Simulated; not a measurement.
# La2Cu7P6, PBE: a self-consistent calculation at fixed positions

Program: an electronic-structure code (development build), plane waves with its own PAW datasets. The cell is a crystal's, with a point defect. It was generated, and needn't be a real material.

## Input

Lengths are in Å, energies in eV and positions fractional. Keys for the starting density, mixing and convergence are left out.

```yaml
crystal:
  lattice:
    - [5.611815, 0.003452, -0.013805]
    - [0.003452, 5.709828, -0.022287]
    - [-0.017537, -0.028313, 7.17591]
  atoms:
    - { symbol: La, position: [0.231671, 0.228178, 0.038022] }
    - { symbol: La, position: [0.803333, 0.761414, 0.964046] }
    - { symbol: Cu, position: [0.484034, 0.018187, 0.659511] }
    - { symbol: Cu, position: [0.552047, 0.500542, 0.669414] }
    - { symbol: Cu, position: [0.978797, 0.494479, 0.697712] }
    - { symbol: Cu, position: [0.040537, 0.05323, 0.716143] }
    - { symbol: Cu, position: [0.976797, 0.563652, 0.348081] }
    - { symbol: Cu, position: [0.480139, 0.47849, 0.345645] }
    - { symbol: Cu, position: [0.54262, 0.959419, 0.319138] }
    - { symbol: P, position: [0.779098, 0.246407, 0.812347] }
    - { symbol: P, position: [0.254979, 0.758515, 0.840596] }
    - { symbol: P, position: [0.266496, 0.72175, 0.153366] }
    - { symbol: P, position: [0.714834, 0.280277, 0.171843] }
    - { symbol: P, position: [0.247711, 0.240117, 0.51254] }
    - { symbol: P, position: [0.790289, 0.755289, 0.528355] }
kpoints:
  mp_grid: { grid: [3, 3, 3], shift: [0.5, 0.5, 0.0] }
magnetization:
  spin_polarized: false
scf:
  occupations: { method: fermi_dirac }
  lower_state_search: "off"
hamiltonian:
  pseudopotentials: { kind: paw }
  xc: pbe
basis:
  ecutwfc: 420
```

## Result

- Free energy: -63413.3101 eV per cell, -4227.5540 eV per atom (its zero depends on the PAW datasets)
- Energy extrapolated to zero smearing: -63413.2393 eV per cell
- Valence electrons: 185
- k-points at the start of the run: 14
- Spin: not polarised

Electrons near each atom are the smooth valence density's integral over a sphere (radii in Å: La 1.40, Cu 1.40, P 1.39). The spheres may overlap, only waves up to 11 Å⁻¹ are summed, and the values aren't ionic charges.

| Atom | Electrons |
|---|---|
| La 1 | 8.38 |
| La 2 | 8.48 |
| Cu 3 | 19.06 |
| Cu 4 | 19.09 |
| Cu 5 | 19.52 |
| Cu 6 | 19.61 |
| Cu 7 | 19.01 |
| Cu 8 | 19.10 |
| Cu 9 | 18.75 |
| P 10 | 5.68 |
| P 11 | 4.98 |
| P 12 | 4.88 |
| P 13 | 4.75 |
| P 14 | 5.03 |
| P 15 | 5.30 |

Long-wave Fourier components of the smooth valence density, as its integral over the cell times exp(-iG·r), in electrons:

| h k l | d, Å | Re | Im |
|---|---|---|---|
| 0 0 1 | 7.176 | -38.8 | 20.8 |
| 0 1 0 | 5.710 | -16.6 | 0.66 |
| 1 0 0 | 5.612 | -12.6 | 6.18 |
| 0 1 -1 | 4.485 | 1.83 | -12.6 |
| 0 1 1 | 4.451 | 24.5 | 10.6 |
| 1 0 -1 | 4.431 | 16.5 | -24.7 |
| 1 0 1 | 4.410 | 15.7 | 15.5 |
| 1 1 0 | 4.005 | -25.1 | -7.17 |
| 1 -1 0 | 4.000 | -5.56 | -11.7 |
| 0 0 2 | 3.588 | -53.2 | -3.82 |
| 1 1 -1 | 3.510 | -11.6 | -10.9 |
| 1 -1 1 | 3.497 | 15.1 | 16.1 |
| 1 -1 -1 | 3.491 | 0.52 | -5.76 |
| 1 1 1 | 3.484 | 31.6 | 11.9 |

This state isn't known to be the ground state.
